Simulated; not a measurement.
# Ni4Zr2O6, PBE: a self-consistent calculation at fixed positions

Program: an electronic-structure code (development build), plane waves with its own PAW datasets. The cell is a known structure type with other elements put in, at an estimated volume. It was generated, and needn't be a real material.

## Input

Lengths are in Å, energies in eV and positions fractional. Keys for the starting density, mixing and convergence are left out.

```yaml
crystal:
  lattice:
    - [9.70326013, 0.0, 0.0]
    - [0.0, 3.54743538, 0.0]
    - [0.0, 0.0, 2.99555559]
  atoms:
    - { symbol: Ni, position: [0.072, 0.75, 0.72], spin: 2.0 }
    - { symbol: Ni, position: [0.428, 0.75, 0.72], spin: 2.0 }
    - { symbol: Ni, position: [0.572, 0.25, 0.28], spin: 2.0 }
    - { symbol: Ni, position: [0.928, 0.25, 0.28], spin: 2.0 }
    - { symbol: Zr, position: [0.25, 0.25, 0.245] }
    - { symbol: Zr, position: [0.75, 0.75, 0.755] }
    - { symbol: O, position: [0.064, 0.25, 0.753] }
    - { symbol: O, position: [0.436, 0.25, 0.753] }
    - { symbol: O, position: [0.564, 0.75, 0.247] }
    - { symbol: O, position: [0.936, 0.75, 0.247] }
    - { symbol: O, position: [0.25, 0.75, 0.387] }
    - { symbol: O, position: [0.75, 0.25, 0.613] }
kpoints:
  mp_grid: { grid: [2, 5, 6], shift: [0.5, 0.0, 0.0] }
magnetization:
  spin_polarized: true
scf:
  occupations: { method: fermi_dirac }
hamiltonian:
  pseudopotentials: { kind: paw }
  xc: pbe
basis:
  ecutwfc: 420
```

## Result

- Free energy: -35123.3554 eV per cell, -2926.9463 eV per atom (its zero depends on the PAW datasets)
- Energy extrapolated to zero smearing: -35123.2220 eV per cell
- Valence electrons: 132
- k-points at the start of the run: 12
- Spin: collinear
- Total spin moment of the cell: about 3.5 μB

Electrons near each atom are the smooth valence density's integral over a sphere (radii in Å: Ni 1.38, Zr 1.40, O 0.95). The spheres may overlap, only waves up to 11 Å⁻¹ are summed, and the values aren't ionic charges. The spin moments are the program's own, from other spheres that don't overlap.

| Atom | Electrons | Spin moment, μB |
|---|---|---|
| Ni 1 | 19.11 | 0.70 |
| Ni 2 | 19.11 | 0.70 |
| Ni 3 | 19.11 | 0.70 |
| Ni 4 | 19.11 | 0.70 |
| Zr 5 | 11.18 | 0.00 |
| Zr 6 | 11.18 | 0.00 |
| O 7 | 5.91 | 0.10 |
| O 8 | 5.91 | 0.10 |
| O 9 | 5.91 | 0.10 |
| O 10 | 5.91 | 0.10 |
| O 11 | 6.07 | 0.06 |
| O 12 | 6.07 | 0.06 |

Long-wave Fourier components of the smooth valence density, as its integral over the cell times exp(-iG·r), in electrons:

| h k l | d, Å | Re | Im |
|---|---|---|---|
| 2 0 0 | 4.852 | 25.8 | 0.00 |
| 1 1 0 | 3.332 | 13.7 | 0.00 |
| 1 -1 0 | 3.332 | -13.7 | 0.00 |
| 0 0 1 | 2.996 | -16.1 | 0.00 |
| 1 0 1 | 2.862 | 12.7 | 0.00 |
| 1 0 -1 | 2.862 | -12.7 | 0.00 |
| 2 0 1 | 2.549 | 0.11 | 0.00 |
| 2 0 -1 | 2.549 | 0.11 | 0.00 |
| 4 0 0 | 2.426 | 4.58 | 0.00 |
| 3 1 0 | 2.390 | 34.4 | 0.00 |
| 3 -1 0 | 2.390 | -34.4 | 0.00 |
| 0 1 1 | 2.289 | -35.0 | 0.00 |
| 0 1 -1 | 2.289 | 35.0 | 0.00 |
| 1 1 1 | 2.228 | -9.34 | 0.00 |

This state isn't known to be the ground state.
